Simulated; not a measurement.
# Os3Tb3Ga9, PBE: a self-consistent calculation at fixed positions

Program: an electronic-structure code (development build), plane waves with its own PAW datasets. The cell is a slab in vacuum. It was generated, and needn't be a real material.

## Input

Lengths are in Å, energies in eV and positions fractional. Keys for the starting density, mixing and convergence are left out.

```yaml
crystal:
  lattice:
    - [6.215487, 0.0, 0.0]
    - [-0.01403, 6.416806, 0.0]
    - [0.0, 0.0, 18.537163]
  atoms:
    - { symbol: Os, position: [0.502682, 0.496869, 0.044689] }
    - { symbol: Os, position: [0.985035, 0.501774, 0.220569] }
    - { symbol: Os, position: [0.501582, 0.993762, 0.218659] }
    - { symbol: Tb, position: [0.004573, 0.990321, 0.219957] }
    - { symbol: Tb, position: [0.485643, 0.986464, 0.054351] }
    - { symbol: Tb, position: [0.981552, 0.496177, 0.053575] }
    - { symbol: Ga, position: [0.991888, 0.999362, 0.048134] }
    - { symbol: Ga, position: [0.26808, 0.298751, 0.146352] }
    - { symbol: Ga, position: [0.285477, 0.300981, 0.291157] }
    - { symbol: Ga, position: [0.691743, 0.277785, 0.291968] }
    - { symbol: Ga, position: [0.71061, 0.292472, 0.148463] }
    - { symbol: Ga, position: [0.69609, 0.728603, 0.145455] }
    - { symbol: Ga, position: [0.702754, 0.6893, 0.288437] }
    - { symbol: Ga, position: [0.277298, 0.712891, 0.289838] }
    - { symbol: Ga, position: [0.270546, 0.720009, 0.14667] }
kpoints:
  mp_grid: { grid: [3, 3, 1], shift: [0.5, 0.5, 0.0] }
magnetization:
  spin_polarized: false
scf:
  occupations: { method: fermi_dirac }
  lower_state_search: "off"
hamiltonian:
  pseudopotentials: { kind: paw }
  xc: pbe
basis:
  ecutwfc: 420
```

## Result

- Free energy: -98015.8203 eV per cell, -6534.3880 eV per atom (its zero depends on the PAW datasets)
- Energy extrapolated to zero smearing: -98014.5625 eV per cell
- Valence electrons: 222
- k-points at the start of the run: 5
- Spin: not polarised

Electrons near each atom are the smooth valence density's integral over a sphere (radii in Å: Os 1.40, Tb 1.40, Ga 1.40). The spheres may overlap, only waves up to 11 Å⁻¹ are summed, and the values aren't ionic charges.

| Atom | Electrons |
|---|---|
| Os 1 | 14.65 |
| Os 2 | 15.04 |
| Os 3 | 14.98 |
| Tb 4 | 17.05 |
| Tb 5 | 16.98 |
| Tb 6 | 16.97 |
| Ga 7 | 11.84 |
| Ga 8 | 12.30 |
| Ga 9 | 12.09 |
| Ga 10 | 12.13 |
| Ga 11 | 12.35 |
| Ga 12 | 12.44 |
| Ga 13 | 12.17 |
| Ga 14 | 12.14 |
| Ga 15 | 12.40 |

Long-wave Fourier components of the smooth valence density, as its integral over the cell times exp(-iG·r), in electrons:

| h k l | d, Å | Re | Im |
|---|---|---|---|
| 0 0 1 | 18.537 | 90.3 | -161 |
| 0 0 2 | 9.269 | -50.6 | -79.0 |
| 0 1 0 | 6.417 | -8.96 | 2.79 |
| 1 0 0 | 6.215 | -7.59 | 0.56 |
| 0 0 3 | 6.179 | -1.69 | 6.15 |
| 0 1 1 | 6.064 | 0.06 | 6.83 |
| 0 1 -1 | 6.064 | -4.07 | -2.77 |
| 1 0 1 | 5.893 | -2.01 | 4.79 |
| 1 0 -1 | 5.893 | -1.78 | -2.64 |
| 0 1 2 | 5.276 | -0.40 | -2.66 |
| 0 1 -2 | 5.276 | -5.56 | 1.15 |
| 1 0 2 | 5.162 | -3.02 | -0.68 |
| 1 0 -2 | 5.162 | -4.34 | 2.49 |
| 0 0 4 | 4.634 | 30.1 | -37.8 |

This state isn't known to be the ground state.
